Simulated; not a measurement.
# O8Se2Li2, r2SCAN: a self-consistent calculation at fixed positions

Program: an electronic-structure code (development build), plane waves with its own PAW datasets. The cell is a known structure type with other elements put in, at an estimated volume. It was generated, and needn't be a real material.

## Input

Lengths are in Å, energies in eV and positions fractional. Keys for the starting density, mixing and convergence are left out.

```yaml
crystal:
  lattice:
    - [2.759932, 4.13275, 0.0]
    - [2.759932, -4.13275, 0.0]
    - [0.0, 0.0, -6.484768]
  atoms:
    - { symbol: O, position: [0.718, 0.772, 0.75] }
    - { symbol: O, position: [0.282, 0.228, 0.25] }
    - { symbol: O, position: [0.772, 0.718, 0.25] }
    - { symbol: O, position: [0.228, 0.282, 0.75] }
    - { symbol: O, position: [0.243, 0.757, 0.978] }
    - { symbol: O, position: [0.757, 0.243, 0.478] }
    - { symbol: O, position: [0.757, 0.243, 0.022] }
    - { symbol: O, position: [0.243, 0.757, 0.522] }
    - { symbol: Se, position: [0.354, 0.646, 0.75] }
    - { symbol: Se, position: [0.646, 0.354, 0.25] }
    - { symbol: Li, position: [0.0, 0.0, 0.0] }
    - { symbol: Li, position: [0.0, 0.0, 0.5] }
kpoints:
  mp_grid: { grid: [4, 4, 3], shift: [0.0, 0.0, 0.0] }
magnetization:
  spin_polarized: false
scf:
  occupations: { method: fermi_dirac }
  lower_state_search: "off"
hamiltonian:
  pseudopotentials: { kind: paw }
  xc: r2scan
basis:
  ecutwfc: 500
```

## Result

- Free energy: -15903.8281 eV per cell, -1325.3190 eV per atom (its zero depends on the PAW datasets)
- Energy extrapolated to zero smearing: -15903.6578 eV per cell
- Valence electrons: 86
- k-points at the start of the run: 14
- Spin: not polarised

Electrons near each atom are the smooth valence density's integral over a sphere (radii in Å: O 0.95, Se 1.40, Li 1.40). The spheres may overlap, only waves up to 11 Å⁻¹ are summed, and the values aren't ionic charges.

| Atom | Electrons |
|---|---|
| O 1 | 5.72 |
| O 2 | 5.72 |
| O 3 | 5.72 |
| O 4 | 5.72 |
| O 5 | 5.58 |
| O 6 | 5.58 |
| O 7 | 5.58 |
| O 8 | 5.58 |
| Se 9 | 17.34 |
| Se 10 | 17.34 |
| Li 11 | 3.19 |
| Li 12 | 3.19 |

Long-wave Fourier components of the smooth valence density, as its integral over the cell times exp(-iG·r), in electrons:

| h k l | d, Å | Re | Im |
|---|---|---|---|
| 0 1 0 | 4.590 | -10.9 | 0.00 |
| 1 0 0 | 4.590 | -10.9 | 0.00 |
| 1 -1 0 | 4.133 | -3.09 | 0.00 |
| 0 1 1 | 3.747 | -21.5 | 0.00 |
| 0 1 -1 | 3.747 | 21.5 | 0.00 |
| 1 0 1 | 3.747 | 21.5 | 0.00 |
| 1 0 -1 | 3.747 | -21.5 | 0.00 |
| 1 -1 1 | 3.485 | -28.1 | 0.00 |
| 1 -1 -1 | 3.485 | 28.1 | 0.00 |
| 0 0 2 | 3.242 | -18.8 | 0.00 |
| 1 1 0 | 2.760 | 23.3 | 0.00 |
| 0 1 2 | 2.648 | 16.5 | 0.00 |
| 0 1 -2 | 2.648 | 16.5 | 0.00 |
| 1 0 2 | 2.648 | 16.5 | 0.00 |

This state isn't known to be the ground state.
